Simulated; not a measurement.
# Ni3W3Sb3, PBE: a self-consistent calculation at fixed positions

Program: an electronic-structure code (development build), plane waves with its own PAW datasets. The cell is a known structure type with other elements put in, at an estimated volume. It was generated, and needn't be a real material.

## Input

Lengths are in Å, energies in eV and positions fractional. Keys for the starting density, mixing and convergence are left out.

```yaml
crystal:
  lattice:
    - [3.209071, 5.558268, 0.0]
    - [-3.209071, 5.558268, 0.0]
    - [0.0, 0.0, 4.056099]
  atoms:
    - { symbol: Ni, position: [0.25034, 0.74966, 0.0] }
    - { symbol: Ni, position: [0.74966, 0.0, 0.0] }
    - { symbol: Ni, position: [0.0, 0.25034, 0.0] }
    - { symbol: W, position: [0.58647, 0.41353, 0.5] }
    - { symbol: W, position: [0.41353, 0.0, 0.5] }
    - { symbol: W, position: [0.0, 0.58647, 0.5] }
    - { symbol: Sb, position: [0.33333, 0.33334, 0.0] }
    - { symbol: Sb, position: [0.66667, 0.66666, 0.0] }
    - { symbol: Sb, position: [0.0, 0.0, 0.5] }
kpoints:
  mp_grid: { grid: [3, 3, 5], shift: [0.0, 0.0, 0.5] }
magnetization:
  spin_polarized: false
scf:
  occupations: { method: fermi_dirac, width: 0.105 }
  lower_state_search: "off"
hamiltonian:
  pseudopotentials: { kind: paw }
  xc: pbe
basis:
  ecutwfc: 420
```

## Result

- Free energy: -68123.2507 eV per cell, -7569.2501 eV per atom (its zero depends on the PAW datasets)
- Energy extrapolated to zero smearing: -68123.1218 eV per cell
- Valence electrons: 141
- k-points at the start of the run: 9
- Spin: not polarised

Electrons near each atom are the smooth valence density's integral over a sphere (radii in Å: Ni 1.38, W 1.40, Sb 1.40). The spheres may overlap, only waves up to 11 Å⁻¹ are summed, and the values aren't ionic charges.

| Atom | Electrons |
|---|---|
| Ni 1 | 17.90 |
| Ni 2 | 17.90 |
| Ni 3 | 17.90 |
| W 4 | 12.36 |
| W 5 | 12.36 |
| W 6 | 12.36 |
| Sb 7 | 13.58 |
| Sb 8 | 13.58 |
| Sb 9 | 13.67 |

Long-wave Fourier components of the smooth valence density, as its integral over the cell times exp(-iG·r), in electrons:

| h k l | d, Å | Re | Im |
|---|---|---|---|
| 0 1 0 | 5.558 | 8.29 | 0.00 |
| 1 0 0 | 5.558 | 8.29 | 0.00 |
| 1 1 0 | 5.558 | 8.29 | 0.00 |
| 0 0 1 | 4.056 | 27.8 | 0.00 |
| 0 1 1 | 3.276 | 0.81 | 0.00 |
| 0 1 -1 | 3.276 | 0.81 | 0.00 |
| 1 0 1 | 3.276 | 0.81 | 0.00 |
| 1 0 -1 | 3.276 | 0.81 | 0.00 |
| 1 1 1 | 3.276 | 0.81 | 0.00 |
| 1 1 -1 | 3.276 | 0.81 | 0.00 |
| 1 -1 0 | 3.209 | 4.03 | 13.1 |
| 1 2 0 | 3.209 | 4.03 | 13.1 |
| 2 1 0 | 3.209 | 4.03 | -13.1 |
| 0 2 0 | 2.779 | -0.33 | 0.00 |

This state isn't known to be the ground state.
